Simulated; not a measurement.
# Se2RhPdO6, r2SCAN: a self-consistent calculation at fixed positions

Program: an electronic-structure code (development build), plane waves with its own PAW datasets. The cell is a crystal's, with a point defect. It was generated, and needn't be a real material.

## Input

Lengths are in Å, energies in eV and positions fractional. Keys for the starting density, mixing and convergence are left out.

```yaml
crystal:
  lattice:
    - [3.857834, 0.048176, -0.088398]
    - [0.079504, 6.730467, 0.08675]
    - [-0.814473, 0.073568, 6.088559]
  atoms:
    - { symbol: Se, position: [0.544567, 0.248969, 0.327417] }
    - { symbol: Se, position: [0.446399, 0.746524, 0.66492] }
    - { symbol: Rh, position: [0.00692, 0.998022, 0.004622] }
    - { symbol: Pd, position: [0.994095, 0.503464, 0.001148] }
    - { symbol: O, position: [0.295967, 0.037788, 0.28873] }
    - { symbol: O, position: [0.699639, 0.537171, 0.715677] }
    - { symbol: O, position: [0.708791, 0.96644, 0.70646] }
    - { symbol: O, position: [0.303263, 0.458315, 0.282434] }
    - { symbol: O, position: [0.700354, 0.246822, 0.063225] }
    - { symbol: O, position: [0.291884, 0.751934, 0.926148] }
kpoints:
  mp_grid: { grid: [5, 3, 3], shift: [0.5, 0.0, 0.0] }
magnetization:
  spin_polarized: false
scf:
  occupations: { method: gaussian, width: 0.0444 }
  lower_state_search: "off"
hamiltonian:
  pseudopotentials: { kind: paw }
  xc: r2scan
total_charge: -1
basis:
  ecutwfc: 500
```

## Result

- Free energy: -27751.1794 eV per cell, -2775.1179 eV per atom (its zero depends on the PAW datasets)
- Energy extrapolated to zero smearing: -27751.1793 eV per cell
- Valence electrons: 104
- k-points at the start of the run: 23
- Spin: not polarised

Electrons near each atom are the smooth valence density's integral over a sphere (radii in Å: Se 1.40, Rh 1.40, Pd 1.40, O 0.95). The spheres may overlap, only waves up to 11 Å⁻¹ are summed, and the values aren't ionic charges.

| Atom | Electrons |
|---|---|
| Se 1 | 16.54 |
| Se 2 | 16.26 |
| Rh 3 | 16.52 |
| Pd 4 | 17.60 |
| O 5 | 5.79 |
| O 6 | 5.83 |
| O 7 | 5.68 |
| O 8 | 5.86 |
| O 9 | 5.71 |
| O 10 | 5.73 |

Long-wave Fourier components of the smooth valence density, as its integral over the cell times exp(-iG·r), in electrons:

| h k l | d, Å | Re | Im |
|---|---|---|---|
| 0 1 0 | 6.727 | -0.84 | 0.23 |
| 0 0 1 | 6.067 | 22.1 | -0.58 |
| 0 1 1 | 4.567 | -32.9 | -0.82 |
| 0 1 -1 | 4.445 | 30.2 | 0.45 |
| 1 0 0 | 3.811 | -5.74 | -0.67 |
| 1 0 -1 | 3.480 | 42.1 | 0.04 |
| 0 2 0 | 3.364 | 9.04 | -0.95 |
| 1 1 0 | 3.356 | 11.3 | 0.16 |
| 1 -1 0 | 3.277 | -11.9 | -1.77 |
| 1 1 -1 | 3.104 | -15.9 | -1.08 |
| 1 -1 -1 | 3.079 | 14.0 | -1.09 |
| 0 0 2 | 3.033 | 1.52 | -1.27 |
| 1 0 1 | 3.022 | 24.0 | 0.47 |
| 0 2 1 | 2.976 | 21.5 | -0.26 |

This state isn't known to be the ground state.
